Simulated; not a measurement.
# AgS2Cu, r2SCAN: a self-consistent calculation at fixed positions

Program: an electronic-structure code (development build), plane waves with its own PAW datasets. The cell is a known structure type with other elements put in, at an estimated volume. It was generated, and needn't be a real material.

## Input

Lengths are in Å, energies in eV and positions fractional. Keys for the starting density, mixing and convergence are left out.

```yaml
crystal:
  lattice:
    - [3.53209983, 0.0, 0.0]
    - [-1.76604991, 3.05889087, 0.0]
    - [-1.76604991, 1.0196266, 7.20188678]
  atoms:
    - { symbol: Ag, position: [0.0, 0.0, 0.0] }
    - { symbol: S, position: [0.1112, 0.8888, 0.3336] }
    - { symbol: S, position: [0.8888, 0.1112, 0.6664] }
    - { symbol: Cu, position: [0.5, 0.5, 0.5] }
kpoints:
  mp_grid: { grid: [6, 6, 3], shift: [0.0, 0.0, 0.0] }
magnetization:
  spin_polarized: false
scf:
  occupations: { method: fermi_dirac }
  lower_state_search: "off"
hamiltonian:
  pseudopotentials: { kind: paw }
  xc: r2scan
basis:
  ecutwfc: 500
```

## Result

- Free energy: -16046.8223 eV per cell, -4011.7056 eV per atom (its zero depends on the PAW datasets)
- Energy extrapolated to zero smearing: -16046.7614 eV per cell
- Valence electrons: 50
- k-points at the start of the run: 34
- Spin: not polarised

Electrons near each atom are the smooth valence density's integral over a sphere (radii in Å: Ag 1.40, S 1.32, Cu 1.40). The spheres may overlap, only waves up to 11 Å⁻¹ are summed, and the values aren't ionic charges.

| Atom | Electrons |
|---|---|
| Ag 1 | 18.00 |
| S 2 | 5.33 |
| S 3 | 5.33 |
| Cu 4 | 18.80 |

Long-wave Fourier components of the smooth valence density, as its integral over the cell times exp(-iG·r), in electrons:

| h k l | d, Å | Re | Im |
|---|---|---|---|
| 0 0 1 | 7.202 | -5.66 | 0.00 |
| 0 0 2 | 3.601 | 26.3 | 0.00 |
| 0 1 0 | 3.029 | 2.17 | 0.00 |
| 1 0 0 | 3.029 | 2.17 | 0.00 |
| 1 -1 -1 | 3.029 | 2.17 | 0.00 |
| 1 0 -1 | 2.943 | 27.7 | 0.00 |
| 1 -1 0 | 2.943 | 27.7 | 0.00 |
| 0 1 1 | 2.943 | 27.7 | 0.00 |
| 0 1 -1 | 2.662 | 21.3 | 0.00 |
| 1 0 1 | 2.662 | 21.3 | 0.00 |
| 1 -1 -2 | 2.662 | 21.3 | 0.00 |
| 0 1 2 | 2.497 | -5.60 | 0.00 |
| 1 0 -2 | 2.497 | -5.60 | 0.00 |
| 1 -1 1 | 2.497 | -5.60 | 0.00 |

This state isn't known to be the ground state.
